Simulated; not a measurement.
# Yb2S6La2, r2SCAN: a self-consistent calculation at fixed positions

Program: an electronic-structure code (development build), plane waves with its own PAW datasets. The cell is a slab in vacuum. It was generated, and needn't be a real material.

## Input

Lengths are in Å, energies in eV and positions fractional. Keys for the starting density, mixing and convergence are left out.

```yaml
crystal:
  lattice:
    - [3.97183, 0.0, 0.0]
    - [1.98699, 6.39654, 0.0]
    - [0.0, 0.0, 24.77649663]
  atoms:
    - { symbol: Yb, position: [0.024124, 0.018665, 0.36468336] }
    - { symbol: Yb, position: [0.989635, 0.98876, 0.5616968] }
    - { symbol: S, position: [0.36595, 0.279255, 0.34306707] }
    - { symbol: S, position: [0.606795, 0.742742, 0.53841711] }
    - { symbol: S, position: [0.622187, 0.730288, 0.38918816] }
    - { symbol: S, position: [0.342662, 0.281888, 0.57750559] }
    - { symbol: S, position: [0.078004, 0.825428, 0.65693294] }
    - { symbol: S, position: [0.923463, 0.141494, 0.46032293] }
    - { symbol: La, position: [0.772514, 0.495323, 0.65649116] }
    - { symbol: La, position: [0.270077, 0.474076, 0.46112108] }
kpoints:
  mp_grid: { grid: [5, 3, 1], shift: [0.5, 0.0, 0.0] }
magnetization:
  spin_polarized: false
scf:
  occupations: { method: gaussian, width: 0.1425 }
  lower_state_search: standard
hamiltonian:
  pseudopotentials: { kind: paw }
  xc: r2scan
efield:
  axis: 3
  dipole_correction: true
  amplitude: -0.224
basis:
  ecutwfc: 500
```

## Result

- Free energy: -45594.0673 eV per cell, -4559.4067 eV per atom (its zero depends on the PAW datasets)
- Energy extrapolated to zero smearing: -45593.9880 eV per cell
- Valence electrons: 106
- k-points at the start of the run: 8
- Spin: not polarised

Electrons near each atom are the smooth valence density's integral over a sphere (radii in Å: Yb 1.40, S 1.32, La 1.40). The spheres may overlap, only waves up to 11 Å⁻¹ are summed, and the values aren't ionic charges.

| Atom | Electrons |
|---|---|
| Yb 1 | 22.04 |
| Yb 2 | 22.11 |
| S 3 | 5.25 |
| S 4 | 5.39 |
| S 5 | 5.26 |
| S 6 | 5.35 |
| S 7 | 5.34 |
| S 8 | 5.46 |
| La 9 | 8.09 |
| La 10 | 8.05 |

Long-wave Fourier components of the smooth valence density, as its integral over the cell times exp(-iG·r), in electrons:

| h k l | d, Å | Re | Im |
|---|---|---|---|
| 0 0 1 | 24.776 | -82.1 | -3.60 |
| 0 0 2 | 12.388 | 28.7 | 3.07 |
| 0 0 3 | 8.259 | 16.7 | 4.38 |
| 0 1 0 | 6.396 | 29.2 | -1.69 |
| 0 0 4 | 6.194 | -29.6 | -17.1 |
| 0 1 1 | 6.194 | -31.1 | -9.29 |
| 0 1 -1 | 6.194 | -16.3 | 11.9 |
| 0 1 2 | 5.684 | 17.6 | 7.93 |
| 0 1 -2 | 5.684 | 1.95 | -8.87 |
| 0 1 3 | 5.057 | 4.12 | 8.18 |
| 0 1 -3 | 5.057 | 7.83 | -8.66 |
| 0 0 5 | 4.955 | 15.4 | 27.7 |
| 0 1 4 | 4.450 | -19.1 | -28.8 |
| 0 1 -4 | 4.450 | -12.8 | 29.5 |

This state isn't known to be the ground state.
